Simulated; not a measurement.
# Ge4Pd4Nd4, r2SCAN: a self-consistent calculation at fixed positions

Program: an electronic-structure code (development build), plane waves with its own PAW datasets. The cell is a known structure type with other elements put in, at an estimated volume. It was generated, and needn't be a real material.

## Input

Lengths are in Å, energies in eV and positions fractional. Keys for the starting density, mixing and convergence are left out.

```yaml
crystal:
  lattice:
    - [2.19396089, 3.800048, 7.80722053]
    - [-2.19396089, 3.800048, 0.0]
    - [2.19396089, 3.800048, -7.80722053]
  atoms:
    - { symbol: Ge, position: [0.2811, 0.3334, 0.0522] }
    - { symbol: Ge, position: [0.7811, 0.3334, 0.5522] }
    - { symbol: Ge, position: [0.19775, 0.6667, 0.46885] }
    - { symbol: Ge, position: [0.69775, 0.6667, 0.96885] }
    - { symbol: Pd, position: [0.05165, 0.3334, 0.28165], spin: 1.0 }
    - { symbol: Pd, position: [0.55165, 0.3334, 0.78165], spin: -1.0 }
    - { symbol: Pd, position: [0.4683, 0.6667, 0.1983], spin: 1.0 }
    - { symbol: Pd, position: [0.9683, 0.6667, 0.6983], spin: -1.0 }
    - { symbol: Nd, position: [0.0021, 0.0, 0.9979], spin: 3.0 }
    - { symbol: Nd, position: [0.5021, 0.0, 0.4979], spin: -3.0 }
    - { symbol: Nd, position: [0.2521, 0.0, 0.7479], spin: 3.0 }
    - { symbol: Nd, position: [0.7521, 0.0, 0.2479], spin: -3.0 }
kpoints:
  mp_grid: { grid: [3, 5, 3], shift: [0.5, 0.5, 0.5] }
magnetization:
  spin_polarized: true
scf:
  occupations: { method: fermi_dirac }
hamiltonian:
  pseudopotentials: { kind: paw }
  xc: r2scan
basis:
  ecutwfc: 500
```

## Result

- Free energy: -74547.1223 eV per cell, -6212.2602 eV per atom (its zero depends on the PAW datasets)
- Energy extrapolated to zero smearing: -74546.9389 eV per cell
- Valence electrons: 184
- k-points at the start of the run: 23
- Spin: collinear
- Total spin moment of the cell: about 0.0 μB

Electrons near each atom are the smooth valence density's integral over a sphere (radii in Å: Ge 1.40, Pd 1.40, Nd 1.40). The spheres may overlap, only waves up to 11 Å⁻¹ are summed, and the values aren't ionic charges. The spin moments are the program's own, from other spheres that don't overlap.

| Atom | Electrons | Spin moment, μB |
|---|---|---|
| Ge 1 | 13.12 | 0.01 |
| Ge 2 | 13.12 | -0.01 |
| Ge 3 | 13.12 | -0.02 |
| Ge 4 | 13.12 | 0.02 |
| Pd 5 | 17.46 | 0.00 |
| Pd 6 | 17.46 | 0.00 |
| Pd 7 | 17.46 | 0.02 |
| Pd 8 | 17.46 | -0.02 |
| Nd 9 | 11.48 | 3.15 |
| Nd 10 | 11.48 | -3.15 |
| Nd 11 | 11.49 | 3.16 |
| Nd 12 | 11.49 | -3.16 |

Long-wave Fourier components of the smooth valence density, as its integral over the cell times exp(-iG·r), in electrons:

| h k l | d, Å | Re | Im |
|---|---|---|---|
| 2 0 -2 | 3.904 | -62.0 | 0.24 |
| 1 0 1 | 3.800 | -15.7 | -0.03 |
| 0 1 0 | 3.800 | -15.7 | 0.02 |
| 1 1 1 | 3.800 | -15.7 | 0.00 |
| 0 0 2 | 3.417 | -8.31 | -10.4 |
| 2 0 0 | 3.417 | 8.33 | -10.4 |
| 1 1 -1 | 3.417 | 8.29 | -10.4 |
| 1 -1 -1 | 3.417 | -8.32 | 10.4 |
| 0 1 2 | 3.417 | 8.31 | 10.4 |
| 2 1 0 | 3.417 | -8.33 | 10.4 |
| 1 0 -3 | 2.723 | 61.2 | -1.70 |
| 2 1 -2 | 2.723 | 61.2 | -1.70 |
| 2 -1 -2 | 2.723 | 61.2 | -1.68 |
| 3 0 -1 | 2.723 | 61.2 | -1.70 |

This state isn't known to be the ground state. An open f shell has many self-consistent states, and a run often ends in a higher one.
